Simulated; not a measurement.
# Hf6Ga2Fe, a composed functional: a self-consistent calculation at fixed positions

Program: an electronic-structure code (development build), plane waves with its own PAW datasets. The cell is a known structure type with other elements put in, at an estimated volume. It was generated, and needn't be a real material.

## Input

Lengths are in Å, energies in eV and positions fractional. Keys for the starting density, mixing and convergence are left out.

```yaml
crystal:
  lattice:
    - [8.417387, 0.0, 0.0]
    - [-4.208694, 7.289674, 0.0]
    - [0.0, 0.0, 3.571016]
  atoms:
    - { symbol: Hf, position: [0.2531, 0.0, 0.5] }
    - { symbol: Hf, position: [0.7469, 0.7469, 0.5] }
    - { symbol: Hf, position: [0.0, 0.2531, 0.5] }
    - { symbol: Ga, position: [0.3333, 0.6667, 0.5] }
    - { symbol: Ga, position: [0.6667, 0.3333, 0.5] }
    - { symbol: Fe, position: [0.0, 0.0, 0.0] }
    - { symbol: Hf, position: [0.6035, 0.0, 0.0] }
    - { symbol: Hf, position: [0.3965, 0.3965, 0.0] }
    - { symbol: Hf, position: [0.0, 0.6035, 0.0] }
kpoints:
  mp_grid: { grid: [2, 2, 3], shift: [0, 0, 0] }
magnetization:
  spin_polarized: false
scf:
  occupations: { method: fermi_dirac }
hamiltonian:
  pseudopotentials: { kind: paw }
  xc: { exchange: pbesol, correlation: pbesol, exx: { coeff: 0.175 } }
basis:
  ecutwfc: 420
```

## Result

The hybrid ran on the mesh above. Its free energy and density were then corrected to a 3×3×5 mesh, by adding the change that a PBEsol run showed between the two meshes.

- Free energy: -105678.8165 eV per cell, -11742.0907 eV per atom (its zero depends on the PAW datasets)
- Valence electrons: 198
- k-points at the start of the run: 6
- Spin: not polarised

Electrons near each atom are the smooth valence density's integral over a sphere (radii in Å: Hf 1.40, Ga 1.40, Fe 1.40). The spheres may overlap, only waves up to 11 Å⁻¹ are summed, and the values aren't ionic charges.

| Atom | Electrons |
|---|---|
| Hf 1 | 23.70 |
| Hf 2 | 23.70 |
| Hf 3 | 23.70 |
| Ga 4 | 11.91 |
| Ga 5 | 11.91 |
| Fe 6 | 15.64 |
| Hf 7 | 23.62 |
| Hf 8 | 23.63 |
| Hf 9 | 23.62 |

Long-wave Fourier components of the smooth valence density, as its integral over the cell times exp(-iG·r), in electrons:

| h k l | d, Å | Re | Im |
|---|---|---|---|
| 1 0 0 | 7.290 | 11.9 | 0.00 |
| 0 1 0 | 7.290 | 11.9 | 0.00 |
| 1 -1 0 | 7.290 | 11.9 | 0.00 |
| 1 1 0 | 4.209 | -14.2 | 2.80 |
| 2 -1 0 | 4.209 | -14.2 | -2.80 |
| 1 -2 0 | 4.209 | -14.2 | 2.80 |
| 2 0 0 | 3.645 | 12.9 | 0.00 |
| 0 2 0 | 3.645 | 12.9 | 0.00 |
| 2 -2 0 | 3.645 | 13.0 | 0.00 |
| 0 0 1 | 3.571 | -7.36 | 0.00 |
| 0 1 1 | 3.207 | -6.57 | 0.00 |
| 0 1 -1 | 3.207 | -6.57 | 0.00 |
| 1 0 1 | 3.207 | -6.57 | 0.00 |
| 1 0 -1 | 3.207 | -6.57 | 0.00 |

This state isn't known to be the ground state.
